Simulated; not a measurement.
# S8PbMo6, r2SCAN: a self-consistent calculation at fixed positions

Program: an electronic-structure code (development build), plane waves with its own PAW datasets. The cell is disordered. It was generated, and needn't be a real material.

## Input

Lengths are in Å, energies in eV and positions fractional. Keys for the starting density, mixing and convergence are left out.

```yaml
crystal:
  lattice:
    - [7.818028, -0.909745, -1.711775]
    - [-1.972636, 7.313247, -0.831701]
    - [0.311266, -1.433417, 5.750687]
  atoms:
    - { symbol: S, position: [0.011445, 0.86981, 0.305843] }
    - { symbol: S, position: [0.404077, 0.392092, 0.175718] }
    - { symbol: S, position: [0.542383, 0.114759, 0.189207] }
    - { symbol: S, position: [0.260197, 0.188031, 0.387933] }
    - { symbol: S, position: [0.226174, 0.994089, 0.944019] }
    - { symbol: S, position: [0.581863, 0.345686, 0.618524] }
    - { symbol: S, position: [0.637461, 0.657104, 0.984614] }
    - { symbol: S, position: [0.14519, 0.468088, 0.376697] }
    - { symbol: Pb, position: [0.939723, 0.60506, 0.823918] }
    - { symbol: Mo, position: [0.455071, 0.803803, 0.721219] }
    - { symbol: Mo, position: [0.117928, 0.305984, 0.787589] }
    - { symbol: Mo, position: [0.778395, 0.503495, 0.282425] }
    - { symbol: Mo, position: [0.732915, 0.974201, 0.454918] }
    - { symbol: Mo, position: [0.877795, 0.020636, 0.99322] }
    - { symbol: Mo, position: [0.307395, 0.756152, 0.189589] }
kpoints:
  mp_grid: { grid: [3, 3, 4], shift: [0.5, 0.0, 0.5] }
magnetization:
  spin_polarized: false
scf:
  occupations: { method: fermi_dirac, width: 0.097 }
  lower_state_search: "off"
hamiltonian:
  pseudopotentials: { kind: paw }
  xc: r2scan
basis:
  ecutwfc: 500
```

## Result

- Free energy: -48955.4391 eV per cell, -3263.6959 eV per atom (its zero depends on the PAW datasets)
- Energy extrapolated to zero smearing: -48955.1524 eV per cell
- Valence electrons: 146
- k-points at the start of the run: 18
- Spin: not polarised

Electrons near each atom are the smooth valence density's integral over a sphere (radii in Å: S 1.32, Pb 1.40, Mo 1.40). The spheres may overlap, only waves up to 11 Å⁻¹ are summed, and the values aren't ionic charges.

| Atom | Electrons |
|---|---|
| S 1 | 5.33 |
| S 2 | 5.23 |
| S 3 | 5.35 |
| S 4 | 5.32 |
| S 5 | 5.28 |
| S 6 | 5.26 |
| S 7 | 5.28 |
| S 8 | 5.18 |
| Pb 9 | 12.09 |
| Mo 10 | 12.15 |
| Mo 11 | 12.16 |
| Mo 12 | 12.17 |
| Mo 13 | 12.16 |
| Mo 14 | 12.15 |
| Mo 15 | 12.21 |

Long-wave Fourier components of the smooth valence density, as the integral over the cell of the density times exp(-iG·r), in electrons:

| h k l | d, Å | Re | Im |
|---|---|---|---|
| 1 0 0 | 7.284 | 5.74 | 4.49 |
| 0 1 0 | 6.506 | 2.45 | 12.0 |
| 1 -1 0 | 6.306 | -1.82 | 10.7 |
| 0 1 -1 | 5.389 | -0.06 | 7.78 |
| 0 0 1 | 5.337 | 8.80 | -5.65 |
| 1 0 -1 | 5.024 | 6.29 | -13.0 |
| 1 -1 1 | 4.459 | -8.98 | -1.88 |
| 1 1 -1 | 4.216 | -2.45 | 9.75 |
| 1 1 0 | 4.089 | -7.78 | -4.75 |
| 2 -1 0 | 3.942 | 17.0 | 3.14 |
| 1 0 1 | 3.826 | 11.7 | 1.73 |
| 1 -1 -1 | 3.774 | 16.3 | -3.76 |
| 2 0 0 | 3.642 | -7.63 | 9.07 |
| 1 -2 0 | 3.565 | 5.89 | 40.9 |

This state isn't known to be the ground state.
